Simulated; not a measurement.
# Sb3Mg3La3, r2SCAN: a self-consistent calculation at fixed positions

Program: an electronic-structure code (development build), plane waves with its own PAW datasets. The cell is a known structure type with other elements put in, then strained and with its atoms displaced. It was generated, and needn't be a real material.

## Input

Lengths are in Å, energies in eV and positions fractional. Keys for the starting density, mixing and convergence are left out.

```yaml
crystal:
  lattice:
    - [8.126358, 0.059254, -0.087771]
    - [-4.011864, 7.055199, -0.02666]
    - [-0.053064, -0.049248, 5.052854]
  atoms:
    - { symbol: Sb, position: [0.324589, 0.67669, 0.492686] }
    - { symbol: Sb, position: [0.665738, 0.32654, 0.524429] }
    - { symbol: Sb, position: [0.999422, 0.999296, 0.010651] }
    - { symbol: Mg, position: [0.246871, 0.013378, 0.51377] }
    - { symbol: Mg, position: [0.761365, 0.756438, 0.485324] }
    - { symbol: Mg, position: [0.993114, 0.244469, 0.502895] }
    - { symbol: La, position: [0.578375, 0.994926, 0.007694] }
    - { symbol: La, position: [0.418471, 0.421455, 0.991873] }
    - { symbol: La, position: [0.005665, 0.585601, 0.011534] }
kpoints:
  mp_grid: { grid: [3, 3, 4], shift: [0.0, 0.0, 0.0] }
magnetization:
  spin_polarized: false
scf:
  occupations: { method: gaussian, width: 0.1004 }
  lower_state_search: "off"
hamiltonian:
  pseudopotentials: { kind: paw }
  xc: r2scan
basis:
  ecutwfc: 500
```

## Result

- Free energy: -44076.7173 eV per cell, -4897.4130 eV per atom (its zero depends on the PAW datasets)
- Energy extrapolated to zero smearing: -44076.6930 eV per cell
- Valence electrons: 108
- k-points at the start of the run: 19
- Spin: not polarised

Electrons near each atom are the smooth valence density's integral over a sphere (radii in Å: Sb 1.40, Mg 1.40, La 1.40). The spheres may overlap, only waves up to 11 Å⁻¹ are summed, and the values aren't ionic charges.

| Atom | Electrons |
|---|---|
| Sb 1 | 13.14 |
| Sb 2 | 13.13 |
| Sb 3 | 13.07 |
| Mg 4 | 8.76 |
| Mg 5 | 8.74 |
| Mg 6 | 8.75 |
| La 7 | 8.12 |
| La 8 | 8.11 |
| La 9 | 8.13 |

Long-wave Fourier components of the smooth valence density, as its integral over the cell times exp(-iG·r), in electrons:

| h k l | d, Å | Re | Im |
|---|---|---|---|
| 1 0 0 | 7.091 | 3.91 | -0.44 |
| 0 1 0 | 7.083 | 4.53 | 0.05 |
| 1 -1 0 | 7.005 | 1.73 | -0.52 |
| 0 0 1 | 5.051 | -15.9 | 0.10 |
| 1 0 -1 | 4.170 | 8.57 | 1.57 |
| 0 1 -1 | 4.151 | 4.74 | 1.80 |
| 1 -1 -1 | 4.114 | 8.02 | 1.88 |
| 1 1 0 | 4.108 | 18.1 | -3.33 |
| 1 -1 1 | 4.081 | 12.6 | -0.27 |
| 0 1 1 | 4.075 | 11.3 | 0.17 |
| 2 -1 0 | 4.062 | 18.1 | 5.59 |
| 1 0 1 | 4.061 | 8.12 | -1.86 |
| 1 -2 0 | 4.058 | 19.1 | -3.38 |
| 2 0 0 | 3.546 | 2.03 | 0.55 |

This state isn't known to be the ground state.
